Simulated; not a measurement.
# YGe2Rh2, PBE: a self-consistent calculation at fixed positions

Program: an electronic-structure code (development build), plane waves with its own PAW datasets. The cell is strained, with displaced atoms. It was generated, and needn't be a real material.

## Input

Lengths are in Å, energies in eV and positions fractional. Keys for the starting density, mixing and convergence are left out.

```yaml
crystal:
  lattice:
    - [-0.0649, 3.977518, 0.038483]
    - [3.968199, -0.0649, 0.147085]
    - [1.768698, 1.908441, -4.874714]
  atoms:
    - { symbol: "Y", position: [0.010908, 0.012902, 0.01862] }
    - { symbol: Ge, position: [0.402937, 0.357605, 0.266992] }
    - { symbol: Ge, position: [0.603448, 0.637056, 0.743881] }
    - { symbol: Rh, position: [0.801873, 0.251142, 0.469814], spin: 1, spin_axis: [-0.77083, -0.11083, 0.62733] }
    - { symbol: Rh, position: [0.24903, 0.716785, 0.510599], spin: 1, spin_axis: [0.76595, -0.64281, -0.01053] }
kpoints:
  mp_grid: { grid: [5, 5, 4], shift: [0.0, 0.0, 0.5] }
magnetization:
  noncollinear: true
  spin_orbit: false
scf:
  occupations: { method: methfessel_paxton, width: 0.1314 }
hamiltonian:
  pseudopotentials: { kind: paw }
  xc: pbe
basis:
  ecutwfc: 420
```

## Result

- Free energy: -25246.8156 eV per cell, -5049.3631 eV per atom (its zero depends on the PAW datasets)
- Energy extrapolated to zero smearing: -25246.8154 eV per cell
- Valence electrons: 73
- k-points at the start of the run: 50
- Spin: spinor wavefunctions, with every site's spin moment under 0.01 μB

Electrons near each atom are the smooth valence density's integral over a sphere (radii in Å: Y 1.40, Ge 1.40, Rh 1.40). The spheres may overlap, only waves up to 11 Å⁻¹ are summed, and the values aren't ionic charges.

| Atom | Electrons |
|---|---|
| Y 1 | 8.97 |
| Ge 2 | 14.07 |
| Ge 3 | 13.73 |
| Rh 4 | 16.90 |
| Rh 5 | 16.93 |

Long-wave Fourier components of the smooth valence density, as its integral over the cell times exp(-iG·r), in electrons:

| h k l | d, Å | Re | Im |
|---|---|---|---|
| 0 0 1 | 4.957 | -21.9 | -2.63 |
| 0 1 0 | 3.774 | -10.0 | -1.07 |
| 1 0 0 | 3.717 | -6.83 | -0.76 |
| 1 0 1 | 3.663 | -5.90 | -0.49 |
| 0 1 1 | 3.586 | -9.62 | -1.09 |
| 1 -1 0 | 2.853 | 3.26 | 4.74 |
| 1 1 1 | 2.759 | 3.02 | -1.98 |
| 0 1 -1 | 2.635 | 23.5 | 1.07 |
| 1 0 -1 | 2.568 | 10.4 | 1.56 |
| 1 0 2 | 2.515 | 17.6 | -2.54 |
| 1 -1 1 | 2.515 | 16.4 | -3.65 |
| 1 1 0 | 2.482 | 22.2 | -1.61 |
| 0 0 2 | 2.478 | 3.90 | 2.35 |
| 0 1 2 | 2.449 | 18.9 | -1.32 |

This state isn't known to be the ground state.
